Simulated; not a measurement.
# Pd3Gd3Mg3, r2SCAN: a self-consistent calculation at fixed positions

Program: an electronic-structure code (development build), plane waves with its own PAW datasets. The cell is strained, with displaced atoms. It was generated, and needn't be a real material.

## Input

Lengths are in Å, energies in eV and positions fractional. Keys for the starting density, mixing and convergence are left out.

```yaml
crystal:
  lattice:
    - [7.409168, 0.025425, 0.013444]
    - [-3.682565, 6.597235, 0.026182]
    - [0.007243, 0.020469, 4.005307]
  atoms:
    - { symbol: Pd, position: [0.346593, 0.676022, 0.44239] }
    - { symbol: Pd, position: [0.646187, 0.346128, 0.472956] }
    - { symbol: Gd, position: [0.413421, 0.02575, 0.023341] }
    - { symbol: Gd, position: [0.570089, 0.584564, 0.995343] }
    - { symbol: Gd, position: [0.974949, 0.37648, 0.932086] }
    - { symbol: Pd, position: [0.029677, 0.000864, 0.00185] }
    - { symbol: Mg, position: [0.774819, 0.009127, 0.472171] }
    - { symbol: Mg, position: [0.193882, 0.209639, 0.555033] }
    - { symbol: Mg, position: [0.991235, 0.714229, 0.500105] }
kpoints:
  mp_grid: { grid: [3, 3, 5], shift: [0.0, 0.5, 0.5] }
magnetization:
  spin_polarized: false
scf:
  occupations: { method: fermi_dirac, width: 0.0367 }
  lower_state_search: standard
hamiltonian:
  pseudopotentials: { kind: paw }
  xc: r2scan
basis:
  ecutwfc: 500
```

## Result

- Free energy: -54755.7105 eV per cell, -6083.9678 eV per atom (its zero depends on the PAW datasets)
- Energy extrapolated to zero smearing: -54755.6912 eV per cell
- Valence electrons: 138
- k-points at the start of the run: 23
- Spin: not polarised

Electrons near each atom are the smooth valence density's integral over a sphere (radii in Å: Pd 1.40, Gd 1.40, Mg 1.40). The spheres may overlap, only waves up to 11 Å⁻¹ are summed, and the values aren't ionic charges.

| Atom | Electrons |
|---|---|
| Pd 1 | 17.35 |
| Pd 2 | 17.42 |
| Gd 3 | 15.91 |
| Gd 4 | 15.89 |
| Gd 5 | 15.90 |
| Pd 6 | 17.52 |
| Mg 7 | 9.05 |
| Mg 8 | 9.33 |
| Mg 9 | 9.02 |

Long-wave Fourier components of the smooth valence density, as the integral over the cell of the density times exp(-iG·r), in electrons:

| h k l | d, Å | Re | Im |
|---|---|---|---|
| 0 1 0 | 6.610 | -0.17 | -4.99 |
| 1 0 0 | 6.482 | -1.65 | -1.51 |
| 1 -1 0 | 6.445 | 2.53 | -2.78 |
| 0 0 1 | 4.005 | 1.05 | -2.38 |
| 1 1 0 | 3.799 | 21.7 | -18.3 |
| 1 -2 0 | 3.776 | 18.4 | -8.43 |
| 2 -1 0 | 3.704 | 15.0 | 6.77 |
| 0 1 1 | 3.441 | 19.5 | -6.77 |
| 1 0 1 | 3.420 | 6.04 | 7.34 |
| 0 1 -1 | 3.410 | 4.15 | -0.91 |
| 1 -1 -1 | 3.405 | 11.0 | -4.62 |
| 1 -1 1 | 3.399 | 9.06 | 1.09 |
| 1 0 -1 | 3.395 | 6.29 | -13.3 |
| 0 2 0 | 3.305 | 11.3 | -8.38 |

This state isn't known to be the ground state. Spin polarisation was switched off, and a magnetic state may lie much lower.
